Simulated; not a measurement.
# Sr6Te6, PBE: a self-consistent calculation at fixed positions

Program: an electronic-structure code (development build), plane waves with its own PAW datasets. The cell is a slab in vacuum. It was generated, and needn't be a real material.

## Input

Lengths are in Å, energies in eV and positions fractional. Keys for the starting density, mixing and convergence are left out.

```yaml
crystal:
  lattice:
    - [4.588059, 0.0, 0.0]
    - [-0.027214, -4.585025, 0.0]
    - [0.0, 0.0, 31.77807629]
  atoms:
    - { symbol: Sr, position: [0.765138, 0.764968, 0.24810917] }
    - { symbol: Sr, position: [0.245394, 0.273651, 0.33735247] }
    - { symbol: Sr, position: [0.796398, 0.724218, 0.44872091] }
    - { symbol: Sr, position: [0.177425, 0.370643, 0.53320191] }
    - { symbol: Sr, position: [0.725003, 0.74056, 0.64775993] }
    - { symbol: Sr, position: [0.162511, 0.232923, 0.76234244] }
    - { symbol: Te, position: [0.238711, 0.227721, 0.23765756] }
    - { symbol: Te, position: [0.80101, 0.746138, 0.33696541] }
    - { symbol: Te, position: [0.204741, 0.222905, 0.43290731] }
    - { symbol: Te, position: [0.703886, 0.715192, 0.55011693] }
    - { symbol: Te, position: [0.214363, 0.220552, 0.65008229] }
    - { symbol: Te, position: [0.68201, 0.646915, 0.74190861] }
kpoints:
  mp_grid: { grid: [4, 4, 1], shift: [0.5, 0.0, 0.0] }
magnetization:
  spin_polarized: false
scf:
  occupations: { method: fermi_dirac }
hamiltonian:
  pseudopotentials: { kind: paw }
  xc: pbe
basis:
  ecutwfc: 420
```

## Result

- Free energy: -63161.5316 eV per cell, -5263.4610 eV per atom (its zero depends on the PAW datasets)
- Energy extrapolated to zero smearing: -63161.5311 eV per cell
- Valence electrons: 156
- k-points at the start of the run: 8
- Spin: not polarised

Electrons near each atom are the smooth valence density's integral over a sphere (radii in Å: Sr 1.40, Te 1.40). The spheres may overlap, only waves up to 11 Å⁻¹ are summed, and the values aren't ionic charges.

| Atom | Electrons |
|---|---|
| Sr 1 | 8.11 |
| Sr 2 | 8.11 |
| Sr 3 | 8.08 |
| Sr 4 | 8.15 |
| Sr 5 | 8.09 |
| Sr 6 | 8.02 |
| Te 7 | 14.25 |
| Te 8 | 14.34 |
| Te 9 | 14.31 |
| Te 10 | 14.36 |
| Te 11 | 14.22 |
| Te 12 | 14.26 |

Long-wave Fourier components of the smooth valence density, as its integral over the cell times exp(-iG·r), in electrons:

| h k l | d, Å | Re | Im |
|---|---|---|---|
| 0 0 1 | 31.778 | -76.2 | -3.93 |
| 0 0 2 | 15.889 | -29.9 | -0.20 |
| 0 0 3 | 10.593 | 17.9 | 1.81 |
| 0 0 4 | 7.944 | 23.7 | 2.16 |
| 0 0 5 | 6.356 | 0.57 | -0.81 |
| 0 0 6 | 5.296 | -17.2 | -2.54 |
| 1 0 0 | 4.588 | 10.6 | -0.09 |
| 0 1 0 | 4.585 | -10.3 | -0.48 |
| 1 0 1 | 4.541 | -15.2 | -10.0 |
| 1 0 -1 | 4.541 | 0.91 | 5.96 |
| 0 0 7 | 4.540 | -13.7 | -0.40 |
| 0 1 1 | 4.538 | 1.00 | -12.5 |
| 0 1 -1 | 4.538 | 11.7 | 5.39 |
| 1 0 2 | 4.408 | 1.38 | 8.28 |

This state isn't known to be the ground state.
